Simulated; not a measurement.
# TlCd3As6I2, PBE: a self-consistent calculation at fixed positions

Program: an electronic-structure code (development build), plane waves with its own PAW datasets. The cell is a crystal's, with a point defect. It was generated, and needn't be a real material.

## Input

Lengths are in Å, energies in eV and positions fractional. Keys for the starting density, mixing and convergence are left out.

```yaml
crystal:
  lattice:
    - [4.203582, 4.824385, 0.046323]
    - [4.223331, -4.84175, 0.021609]
    - [1.405086, -0.023156, -7.756122]
  atoms:
    - { symbol: Tl, position: [0.404303, 0.107724, 0.714832] }
    - { symbol: Cd, position: [0.892443, 0.602803, 0.783764] }
    - { symbol: Cd, position: [0.616637, 0.903332, 0.298477] }
    - { symbol: Cd, position: [0.082832, 0.379584, 0.20729] }
    - { symbol: As, position: [0.150154, 0.081601, 0.027661] }
    - { symbol: As, position: [0.933451, 0.832306, 0.473138] }
    - { symbol: As, position: [0.834586, 0.922521, 0.966745] }
    - { symbol: As, position: [0.065264, 0.191074, 0.528026] }
    - { symbol: As, position: [0.794102, 0.220074, 0.746165] }
    - { symbol: As, position: [0.215513, 0.795807, 0.252437] }
    - { symbol: I, position: [0.377542, 0.612131, 0.741728] }
    - { symbol: I, position: [0.630854, 0.379699, 0.246069] }
kpoints:
  mp_grid: { grid: [3, 3, 3], shift: [0.0, 0.0, 0.0] }
magnetization:
  spin_polarized: false
scf:
  occupations: { method: fermi_dirac }
  lower_state_search: "off"
hamiltonian:
  pseudopotentials: { kind: paw }
  xc: pbe
basis:
  ecutwfc: 420
```

## Result

- Free energy: -80371.1316 eV per cell, -6697.5943 eV per atom (its zero depends on the PAW datasets)
- Energy extrapolated to zero smearing: -80371.0879 eV per cell
- Valence electrons: 197
- k-points at the start of the run: 14
- Spin: not polarised

Electrons near each atom are the smooth valence density's integral over a sphere (radii in Å: Tl 1.40, Cd 1.40, As 1.40, I 1.40). The spheres may overlap, only waves up to 11 Å⁻¹ are summed, and the values aren't ionic charges.

| Atom | Electrons |
|---|---|
| Tl 1 | 11.36 |
| Cd 2 | 18.78 |
| Cd 3 | 18.72 |
| Cd 4 | 18.77 |
| As 5 | 14.24 |
| As 6 | 14.14 |
| As 7 | 14.20 |
| As 8 | 14.14 |
| As 9 | 14.25 |
| As 10 | 14.07 |
| I 11 | 15.09 |
| I 12 | 15.10 |

Long-wave Fourier components of the smooth valence density, as its integral over the cell times exp(-iG·r), in electrons:

| h k l | d, Å | Re | Im |
|---|---|---|---|
| 0 0 1 | 7.767 | -0.35 | -5.63 |
| 0 1 0 | 6.309 | 15.2 | -0.16 |
| 1 0 0 | 6.289 | 32.4 | 9.25 |
| 0 1 1 | 5.250 | 1.33 | -11.2 |
| 1 0 1 | 5.219 | -6.12 | 2.03 |
| 1 -1 0 | 4.833 | 4.41 | 9.04 |
| 1 0 -1 | 4.613 | 12.4 | -4.17 |
| 0 1 -1 | 4.607 | -2.62 | 5.89 |
| 1 1 0 | 4.152 | -4.65 | -3.44 |
| 1 -1 -1 | 4.113 | -9.10 | -5.82 |
| 1 -1 1 | 4.094 | 14.7 | -0.35 |
| 1 1 1 | 3.952 | -4.07 | 3.40 |
| 0 0 2 | 3.884 | -52.1 | 2.12 |
| 0 1 2 | 3.522 | 16.0 | 5.28 |

This state isn't known to be the ground state.
